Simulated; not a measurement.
# Te2CuIr, PBEsol: a self-consistent calculation at fixed positions

Program: an electronic-structure code (development build), plane waves with its own PAW datasets. The cell is a known structure type with other elements put in, then strained and with its atoms displaced. It was generated, and needn't be a real material.

## Input

Lengths are in Å, energies in eV and positions fractional. Keys for the starting density, mixing and convergence are left out.

```yaml
crystal:
  lattice:
    - [3.073774, 0.000474, 0.003263]
    - [0.000616, 4.006788, -0.002322]
    - [0.00719, -0.003942, 6.765333]
  atoms:
    - { symbol: Te, position: [0.476915, 0.492921, 0.78484] }
    - { symbol: Cu, position: [0.481195, 0.01, 0.525686] }
    - { symbol: Ir, position: [0.027864, 0.509801, 0.470583] }
    - { symbol: Te, position: [0.021406, 0.991389, 0.234092] }
kpoints:
  mp_grid: { grid: [6, 5, 3], shift: [0.5, 0.5, 0.0] }
magnetization:
  spin_polarized: false
scf:
  occupations: { method: fermi_dirac }
  lower_state_search: "off"
hamiltonian:
  pseudopotentials: { kind: paw }
  xc: pbesol
basis:
  ecutwfc: 420
```

## Result

- Free energy: -32189.9195 eV per cell, -8047.4799 eV per atom (its zero depends on the PAW datasets)
- Energy extrapolated to zero smearing: -32189.8763 eV per cell
- Valence electrons: 68
- k-points at the start of the run: 45
- Spin: not polarised

Electrons near each atom are the smooth valence density's integral over a sphere (radii in Å: Te 1.40, Cu 1.40, Ir 1.40). The spheres may overlap, only waves up to 11 Å⁻¹ are summed, and the values aren't ionic charges.

| Atom | Electrons |
|---|---|
| Te 1 | 14.22 |
| Cu 2 | 19.20 |
| Ir 3 | 16.35 |
| Te 4 | 14.34 |

Long-wave Fourier components of the smooth valence density, as its integral over the cell times exp(-iG·r), in electrons:

| h k l | d, Å | Re | Im |
|---|---|---|---|
| 0 0 1 | 6.765 | -28.1 | -0.18 |
| 0 1 0 | 4.007 | 3.75 | -0.14 |
| 0 1 -1 | 3.449 | -6.61 | 16.2 |
| 0 1 1 | 3.446 | -4.04 | -15.7 |
| 0 0 2 | 3.383 | 5.43 | 1.53 |
| 1 0 0 | 3.074 | -4.60 | -6.19 |
| 1 0 1 | 2.801 | 3.80 | -18.2 |
| 1 0 -1 | 2.796 | 3.73 | 23.9 |
| 0 1 -2 | 2.586 | 4.57 | 11.9 |
| 0 1 2 | 2.583 | 4.12 | -12.7 |
| 1 1 0 | 2.439 | -5.50 | 1.95 |
| 1 -1 0 | 2.438 | -5.49 | -2.14 |
| 1 -1 1 | 2.296 | 19.9 | 0.76 |
| 1 1 1 | 2.295 | 20.0 | -1.70 |

This state isn't known to be the ground state.
